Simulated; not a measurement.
# Pd2YbSi2, PBE +U: a self-consistent calculation at fixed positions

Program: an electronic-structure code (development build), plane waves with its own PAW datasets. The cell is strained, with displaced atoms. It was generated, and needn't be a real material.

## Input

Lengths are in Å, energies in eV and positions fractional. Keys for the starting density, mixing and convergence are left out.

```yaml
crystal:
  lattice:
    - [0.069944, 4.086487, 0.159298]
    - [4.23109, 0.069944, -0.012216]
    - [2.165233, 1.886318, -4.954453]
  atoms:
    - { symbol: Pd, position: [0.762965, 0.201761, 0.530901] }
    - { symbol: Pd, position: [0.271554, 0.771091, 0.436739] }
    - { symbol: Yb, position: [0.972157, 0.078528, 0.962823] }
    - { symbol: Si, position: [0.392428, 0.404823, 0.184582] }
    - { symbol: Si, position: [0.629768, 0.56587, 0.777933] }
kpoints:
  mp_grid: { grid: [5, 5, 4], shift: [0.5, 0.5, 0.0] }
magnetization:
  spin_polarized: false
scf:
  occupations: { method: gaussian, width: 0.0536 }
hamiltonian:
  pseudopotentials: { kind: paw }
  xc: pbe
  hubbard:
    projectors: all-electron-ortho-atomic
    sites:
      - { species: Pd, l: d, u_eff: 1.66 }
      - { species: Yb, l: f, u_eff: 4.5 }
basis:
  ecutwfc: 420
```

## Result

- Free energy: -29013.3045 eV per cell, -5802.6609 eV per atom (its zero depends on the PAW datasets)
- Energy extrapolated to zero smearing: -29013.3023 eV per cell
- Valence electrons: 68
- k-points at the start of the run: 51
- Spin: not polarised

Electrons near each atom are the smooth valence density's integral over a sphere (radii in Å: Pd 1.40, Yb 1.40, Si 1.40). The spheres may overlap, only waves up to 11 Å⁻¹ are summed, and the values aren't ionic charges.

| Atom | Electrons |
|---|---|
| Pd 1 | 17.47 |
| Pd 2 | 17.43 |
| Yb 3 | 22.24 |
| Si 4 | 3.72 |
| Si 5 | 3.85 |

Eigenvalues of the Hubbard occupation matrices (for one spin):

- Pd 1 4d: 0.91 0.93 0.94 0.94 0.95
- Pd 2 4d: 0.91 0.93 0.93 0.94 0.96
- Yb 3 4f: 0.98 0.98 0.99 0.99 0.99 0.99 0.99

Long-wave Fourier components of the smooth valence density, as its integral over the cell times exp(-iG·r), in electrons:

| h k l | d, Å | Re | Im |
|---|---|---|---|
| 0 0 1 | 5.017 | -7.57 | 1.98 |
| 0 1 1 | 3.908 | 17.6 | -5.06 |
| 0 1 0 | 3.886 | 19.2 | -8.73 |
| 1 0 0 | 3.882 | 14.9 | 3.57 |
| 1 0 1 | 3.678 | 6.67 | 7.22 |
| 1 1 1 | 2.986 | -4.62 | -2.90 |
| 1 -1 0 | 2.886 | -7.35 | 13.9 |
| 1 0 -1 | 2.689 | 22.5 | -2.41 |
| 0 1 2 | 2.633 | 8.31 | -2.45 |
| 1 1 0 | 2.625 | 35.0 | -5.22 |
| 0 1 -1 | 2.613 | 1.21 | -9.88 |
| 1 -1 -1 | 2.569 | 32.9 | 0.38 |
| 1 1 2 | 2.510 | 33.1 | 5.59 |
| 0 0 2 | 2.508 | 28.4 | 9.75 |

This state isn't known to be the ground state.
